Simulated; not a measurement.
# Pb2Ti2O6, r2SCAN: a self-consistent calculation at fixed positions

Program: an electronic-structure code (development build), plane waves with its own PAW datasets. The cell matches entry 2107534 of the Crystallography Open Database, at 0.999 times its volume per atom.

## Input

Lengths are in Å, energies in eV and positions fractional. Keys for the starting density, mixing and convergence are left out.

```yaml
crystal:
  lattice:
    - [3.97240701, 3.97240701, 0.0]
    - [0.0, 3.97240701, 3.97240701]
    - [3.97240701, 0.0, 3.97240701]
  atoms:
    - { symbol: Pb, position: [0.0, 0.0, 0.0] }
    - { symbol: Pb, position: [0.5, 0.5, 0.5] }
    - { symbol: Ti, position: [0.25, 0.25, 0.25] }
    - { symbol: Ti, position: [0.75, 0.75, 0.75] }
    - { symbol: O, position: [0.0, 0.5, 0.0] }
    - { symbol: O, position: [0.5, 0.0, 0.5] }
    - { symbol: O, position: [0.0, 0.0, 0.5] }
    - { symbol: O, position: [0.5, 0.5, 0.0] }
    - { symbol: O, position: [0.0, 0.5, 0.5] }
    - { symbol: O, position: [0.5, 0.0, 0.0] }
kpoints:
  mp_grid: { grid: [4, 4, 4], shift: [0.0, 0.0, 0.0] }
magnetization:
  spin_polarized: false
scf:
  occupations: { method: fermi_dirac }
hamiltonian:
  pseudopotentials: { kind: paw }
  xc: r2scan
basis:
  ecutwfc: 500
```

## Result

- Free energy: -32271.4644 eV per cell, -3227.1464 eV per atom (its zero depends on the PAW datasets)
- Energy extrapolated to zero smearing: -32271.4644 eV per cell
- Valence electrons: 88
- k-points at the start of the run: 8
- Spin: not polarised

Electrons near each atom are the smooth valence density's integral over a sphere (radii in Å: Pb 1.40, Ti 1.40, O 0.95). The spheres may overlap, only waves up to 11 Å⁻¹ are summed, and the values aren't ionic charges.

| Atom | Electrons |
|---|---|
| Pb 1 | 11.75 |
| Pb 2 | 11.75 |
| Ti 3 | 11.70 |
| Ti 4 | 11.70 |
| O 5 | 5.72 |
| O 6 | 5.72 |
| O 7 | 5.72 |
| O 8 | 5.72 |
| O 9 | 5.72 |
| O 10 | 5.72 |

Long-wave Fourier components of the smooth valence density, as its integral over the cell times exp(-iG·r), in electrons:

| h k l | d, Å | Re | Im |
|---|---|---|---|
| 0 1 1 | 3.972 | -8.70 | 0.00 |
| 1 0 1 | 3.972 | -8.70 | 0.00 |
| 1 1 0 | 3.972 | -8.70 | 0.00 |
| 0 1 -1 | 2.809 | 18.7 | 0.00 |
| 1 0 -1 | 2.809 | 18.7 | 0.00 |
| 1 1 2 | 2.809 | 18.7 | 0.00 |
| 1 -1 0 | 2.809 | 18.7 | 0.00 |
| 1 2 1 | 2.809 | 18.7 | 0.00 |
| 2 1 1 | 2.809 | 18.7 | 0.00 |
| 0 0 2 | 2.293 | 21.3 | 0.00 |
| 0 2 0 | 2.293 | 21.3 | 0.00 |
| 2 0 0 | 2.293 | 21.3 | 0.00 |
| 2 2 2 | 2.293 | 21.3 | 0.00 |
| 0 2 2 | 1.986 | 36.0 | 0.00 |

This state isn't known to be the ground state.
